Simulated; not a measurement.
# Ca2Ti2Si2O10, PBE: a self-consistent calculation at fixed positions

Program: an electronic-structure code (development build), plane waves with its own PAW datasets. The cell is a slab in vacuum. It was generated, and needn't be a real material.

## Input

Lengths are in Å, energies in eV and positions fractional. Keys for the starting density, mixing and convergence are left out.

```yaml
crystal:
  lattice:
    - [6.992947, 0.0, 0.0]
    - [1.351144, -5.246186, 0.0]
    - [0.0, 0.0, 22.50865747]
  atoms:
    - { symbol: Ca, position: [0.284886, 0.762716, 0.42558359] }
    - { symbol: Ca, position: [0.971898, 0.860915, 0.5729865] }
    - { symbol: Ti, position: [0.122431, 0.317461, 0.50074388] }
    - { symbol: Ti, position: [0.627538, 0.339189, 0.50203729] }
    - { symbol: Si, position: [0.792423, 0.739133, 0.42869753] }
    - { symbol: Si, position: [0.466926, 0.906722, 0.57031843] }
    - { symbol: O, position: [0.89847, 0.222535, 0.51733986] }
    - { symbol: O, position: [0.359645, 0.4199, 0.48745292] }
    - { symbol: O, position: [0.653321, 0.035829, 0.44555935] }
    - { symbol: O, position: [0.137488, 0.441295, 0.5863496] }
    - { symbol: O, position: [0.598334, 0.612969, 0.55436656] }
    - { symbol: O, position: [0.128171, 0.221387, 0.4136504] }
    - { symbol: O, position: [0.993181, 0.673455, 0.47766458] }
    - { symbol: O, position: [0.6808, 0.51289, 0.43433915] }
    - { symbol: O, position: [0.261438, 0.971766, 0.5218421] }
    - { symbol: O, position: [0.592575, 0.097691, 0.56625231] }
kpoints:
  mp_grid: { grid: [3, 4, 1], shift: [0.5, 0.0, 0.0] }
magnetization:
  spin_polarized: false
scf:
  occupations: { method: fermi_dirac }
hamiltonian:
  pseudopotentials: { kind: paw }
  xc: pbe
basis:
  ecutwfc: 420
efield:
  axis: 3
  dipole_correction: true
```

## Result

- Free energy: -15590.1608 eV per cell, -974.3850 eV per atom (its zero depends on the PAW datasets)
- Energy extrapolated to zero smearing: -15590.0592 eV per cell
- Valence electrons: 112
- k-points at the start of the run: 7
- Spin: not polarised

Electrons near each atom are the smooth valence density's integral over a sphere (radii in Å: Ca 1.40, Ti 1.40, Si 1.40, O 0.95). The spheres may overlap, only waves up to 11 Å⁻¹ are summed, and the values aren't ionic charges.

| Atom | Electrons |
|---|---|
| Ca 1 | 8.41 |
| Ca 2 | 8.49 |
| Ti 3 | 12.18 |
| Ti 4 | 12.36 |
| Si 5 | 5.32 |
| Si 6 | 5.87 |
| O 7 | 5.81 |
| O 8 | 5.77 |
| O 9 | 5.69 |
| O 10 | 5.50 |
| O 11 | 5.80 |
| O 12 | 5.48 |
| O 13 | 5.77 |
| O 14 | 5.84 |
| O 15 | 5.76 |
| O 16 | 5.89 |

Long-wave Fourier components of the smooth valence density, as the integral over the cell of the density times exp(-iG·r), in electrons:

| h k l | d, Å | Re | Im |
|---|---|---|---|
| 0 0 1 | 22.509 | -105 | 0.28 |
| 0 0 2 | 11.254 | 84.4 | -0.60 |
| 0 0 3 | 7.503 | -57.1 | 0.97 |
| 1 0 0 | 6.772 | 3.66 | -3.09 |
| 1 0 1 | 6.485 | -4.41 | 3.64 |
| 1 0 -1 | 6.485 | -1.67 | 1.25 |
| 1 0 2 | 5.803 | 3.91 | -2.95 |
| 1 0 -2 | 5.803 | -0.88 | 1.23 |
| 0 0 4 | 5.627 | 29.4 | -1.35 |
| 0 1 0 | 5.246 | -6.99 | -10.4 |
| 0 1 1 | 5.109 | 7.31 | 12.5 |
| 0 1 -1 | 5.109 | 6.76 | 9.20 |
| 1 0 3 | 5.027 | -2.65 | 1.64 |
| 1 0 -3 | 5.027 | 2.92 | -3.20 |

This state isn't known to be the ground state.
